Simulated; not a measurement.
# Ga2Nb, PBE: a self-consistent calculation at fixed positions

Program: an electronic-structure code (development build), plane waves with its own PAW datasets. The cell is a known structure type with other elements put in, at an estimated volume. It was generated, and needn't be a real material.

## Input

Lengths are in Å, energies in eV and positions fractional. Keys for the starting density, mixing and convergence are left out.

```yaml
crystal:
  lattice:
    - [3.950118, 0.0, 0.0]
    - [-1.975059, 3.420903, 0.0]
    - [0.0, 0.0, 3.850827]
  atoms:
    - { symbol: Ga, position: [0.3333, 0.6667, 0.5] }
    - { symbol: Ga, position: [0.6666, 0.3333, 0.5] }
    - { symbol: Nb, position: [0.0, 0.0, 0.0] }
kpoints:
  mp_grid: { grid: [5, 5, 5], shift: [0.0, 0.0, 0.5] }
magnetization:
  spin_polarized: false
scf:
  occupations: { method: cold, width: 0.0257 }
  lower_state_search: "off"
hamiltonian:
  pseudopotentials: { kind: paw }
  xc: pbe
basis:
  ecutwfc: 420
```

## Result

- Free energy: -12117.8051 eV per cell, -4039.2684 eV per atom (its zero depends on the PAW datasets)
- Energy extrapolated to zero smearing: -12117.8050 eV per cell
- Valence electrons: 39
- k-points at the start of the run: 27
- Spin: not polarised

Electrons near each atom are the smooth valence density's integral over a sphere (radii in Å: Ga 1.40, Nb 1.40). The spheres may overlap, only waves up to 11 Å⁻¹ are summed, and the values aren't ionic charges.

| Atom | Electrons |
|---|---|
| Ga 1 | 12.52 |
| Ga 2 | 12.52 |
| Nb 3 | 11.07 |

Long-wave Fourier components of the smooth valence density, as its integral over the cell times exp(-iG·r), in electrons:

| h k l | d, Å | Re | Im |
|---|---|---|---|
| 0 0 1 | 3.851 | -11.9 | 0.00 |
| 0 1 0 | 3.421 | -2.04 | 0.00 |
| 1 0 0 | 3.421 | -2.05 | 0.00 |
| 1 -1 0 | 3.421 | -2.05 | 0.00 |
| 0 1 1 | 2.558 | 13.7 | 0.00 |
| 0 1 -1 | 2.558 | 13.7 | 0.00 |
| 1 0 1 | 2.558 | 13.7 | 0.00 |
| 1 0 -1 | 2.558 | 13.7 | 0.00 |
| 1 -1 1 | 2.558 | 13.7 | 0.00 |
| 1 -1 -1 | 2.558 | 13.7 | 0.00 |
| 1 1 0 | 1.975 | 17.2 | 0.00 |
| 1 -2 0 | 1.975 | 17.2 | 0.00 |
| 2 -1 0 | 1.975 | 17.2 | 0.01 |
| 0 0 2 | 1.925 | 16.8 | 0.00 |

This state isn't known to be the ground state.
